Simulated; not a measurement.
# F6CoSn, PBE +U: a self-consistent calculation at fixed positions

Program: an electronic-structure code (development build), plane waves with its own PAW datasets. The cell is strained, with displaced atoms. It was generated, and needn't be a real material.

## Input

Lengths are in Å, energies in eV and positions fractional. Keys for the starting density, mixing and convergence are left out.

```yaml
crystal:
  lattice:
    - [5.094016, 0.038574, -0.012412]
    - [-2.513602, 4.326419, 0.006187]
    - [-0.033333, -2.897154, 4.566882]
  atoms:
    - { symbol: F, position: [0.393726, 0.209857, 0.234369] }
    - { symbol: F, position: [0.013814, 0.433928, 0.254596] }
    - { symbol: F, position: [0.78877, 0.789646, 0.237036] }
    - { symbol: F, position: [0.608067, 0.831127, 0.783806] }
    - { symbol: F, position: [0.984966, 0.565127, 0.741838] }
    - { symbol: F, position: [0.160957, 0.149238, 0.738462] }
    - { symbol: Co, position: [0.517208, 0.995168, 0.509374], spin: 3.0 }
    - { symbol: Sn, position: [0.999663, 0.987244, 0.986198] }
kpoints:
  mp_grid: { grid: [4, 5, 4], shift: [0.0, 0.0, 0.5] }
magnetization:
  spin_polarized: true
scf:
  occupations: { method: fermi_dirac }
hamiltonian:
  pseudopotentials: { kind: paw }
  xc: pbe
  hubbard:
    sites: [{ species: Co, l: d, u_eff: 1.71 }]
    projectors: all-electron-ortho-atomic
basis:
  ecutwfc: 420
```

## Result

- Free energy: -15998.4316 eV per cell, -1999.8039 eV per atom (its zero depends on the PAW datasets)
- Energy extrapolated to zero smearing: -15998.4316 eV per cell
- Valence electrons: 73
- k-points at the start of the run: 40
- Spin: collinear
- Total spin moment of the cell: about 3.0 μB

Electrons near each atom are the smooth valence density's integral over a sphere (radii in Å: F 0.96, Co 1.39, Sn 1.40). The spheres may overlap, only waves up to 11 Å⁻¹ are summed, and the values aren't ionic charges. The spin moments are the program's own, from other spheres that don't overlap.

| Atom | Electrons | Spin moment, μB |
|---|---|---|
| F 1 | 6.77 | 0.01 |
| F 2 | 6.71 | 0.03 |
| F 3 | 6.69 | 0.03 |
| F 4 | 6.80 | 0.03 |
| F 5 | 6.77 | 0.02 |
| F 6 | 6.77 | 0.02 |
| Co 7 | 15.49 | 2.66 |
| Sn 8 | 13.64 | 0.00 |

Eigenvalues of the Hubbard occupation matrices (spin up; spin down):

- Co 7 3d: 1.00 1.00 1.00 1.00 1.00; 0.02 0.08 0.08 1.00 1.00

Long-wave Fourier components of the smooth valence density, as the integral over the cell of the density times exp(-iG·r), in electrons:

| h k l | d, Å | Re | Im |
|---|---|---|---|
| 0 0 1 | 4.567 | -2.42 | 1.56 |
| 1 0 0 | 4.205 | 3.64 | 2.38 |
| 1 -1 0 | 4.164 | 1.22 | 1.19 |
| 0 1 -1 | 4.142 | 2.41 | -3.53 |
| 1 0 -1 | 3.724 | 18.2 | -2.03 |
| 1 -1 1 | 3.675 | 18.2 | -3.16 |
| 0 1 0 | 3.669 | 21.0 | 1.50 |
| 1 0 1 | 2.703 | 19.2 | 1.38 |
| 1 -1 -1 | 2.700 | 24.0 | -0.25 |
| 0 1 -2 | 2.690 | 22.7 | 0.73 |
| 2 -1 0 | 2.547 | 5.11 | -3.91 |
| 1 1 -1 | 2.535 | 8.51 | -1.79 |
| 1 -2 1 | 2.502 | 1.88 | -1.70 |
| 1 0 -2 | 2.334 | -8.88 | -0.12 |

This state isn't known to be the ground state.
